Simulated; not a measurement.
# Si2Ru2Er, PBE: a self-consistent calculation at fixed positions

Program: an electronic-structure code (development build), plane waves with its own PAW datasets. The cell is strained, with displaced atoms. It was generated, and needn't be a real material.

## Input

Lengths are in Å, energies in eV and positions fractional. Keys for the starting density, mixing and convergence are left out.

```yaml
crystal:
  lattice:
    - [-0.019065, 3.916482, 0.01515]
    - [3.86925, -0.019065, -0.012212]
    - [1.939976, 1.930245, -4.76862]
  atoms:
    - { symbol: Si, position: [0.356605, 0.337677, 0.257927] }
    - { symbol: Si, position: [0.589799, 0.633094, 0.725572] }
    - { symbol: Ru, position: [0.725474, 0.255359, 0.508653] }
    - { symbol: Ru, position: [0.216077, 0.771417, 0.470125] }
    - { symbol: Er, position: [0.974449, 0.999329, 0.995368] }
kpoints:
  mp_grid: { grid: [5, 5, 4], shift: [0.0, 0.0, 0.0] }
magnetization:
  spin_polarized: false
scf:
  occupations: { method: fermi_dirac }
  lower_state_search: "off"
hamiltonian:
  pseudopotentials: { kind: paw }
  xc: pbe
basis:
  ecutwfc: 420
```

## Result

- Free energy: -25117.2195 eV per cell, -5023.4439 eV per atom (its zero depends on the PAW datasets)
- Energy extrapolated to zero smearing: -25116.9282 eV per cell
- Valence electrons: 62
- k-points at the start of the run: 51
- Spin: not polarised

Electrons near each atom are the smooth valence density's integral over a sphere (radii in Å: Si 1.40, Ru 1.40, Er 1.40). The spheres may overlap, only waves up to 11 Å⁻¹ are summed, and the values aren't ionic charges.

| Atom | Electrons |
|---|---|
| Si 1 | 4.76 |
| Si 2 | 4.59 |
| Ru 3 | 15.96 |
| Ru 4 | 16.00 |
| Er 5 | 20.15 |

Long-wave Fourier components of the smooth valence density, as its integral over the cell times exp(-iG·r), in electrons:

| h k l | d, Å | Re | Im |
|---|---|---|---|
| 0 0 1 | 4.770 | -8.10 | -1.23 |
| 1 0 0 | 3.633 | 14.2 | 2.28 |
| 1 0 1 | 3.613 | 10.7 | 1.78 |
| 0 1 1 | 3.593 | 15.3 | 0.14 |
| 0 1 0 | 3.578 | 15.3 | -0.22 |
| 1 -1 0 | 2.766 | -1.96 | -2.52 |
| 1 1 1 | 2.739 | -2.45 | 0.26 |
| 1 0 -1 | 2.478 | 14.8 | 1.93 |
| 0 1 2 | 2.464 | 10.4 | 0.83 |
| 1 0 2 | 2.459 | 17.2 | 4.29 |
| 0 1 -1 | 2.449 | 10.8 | 0.15 |
| 1 -1 -1 | 2.403 | 27.1 | 4.61 |
| 0 0 2 | 2.385 | 25.6 | 2.55 |
| 1 -1 1 | 2.382 | 25.6 | 7.08 |

This state isn't known to be the ground state.
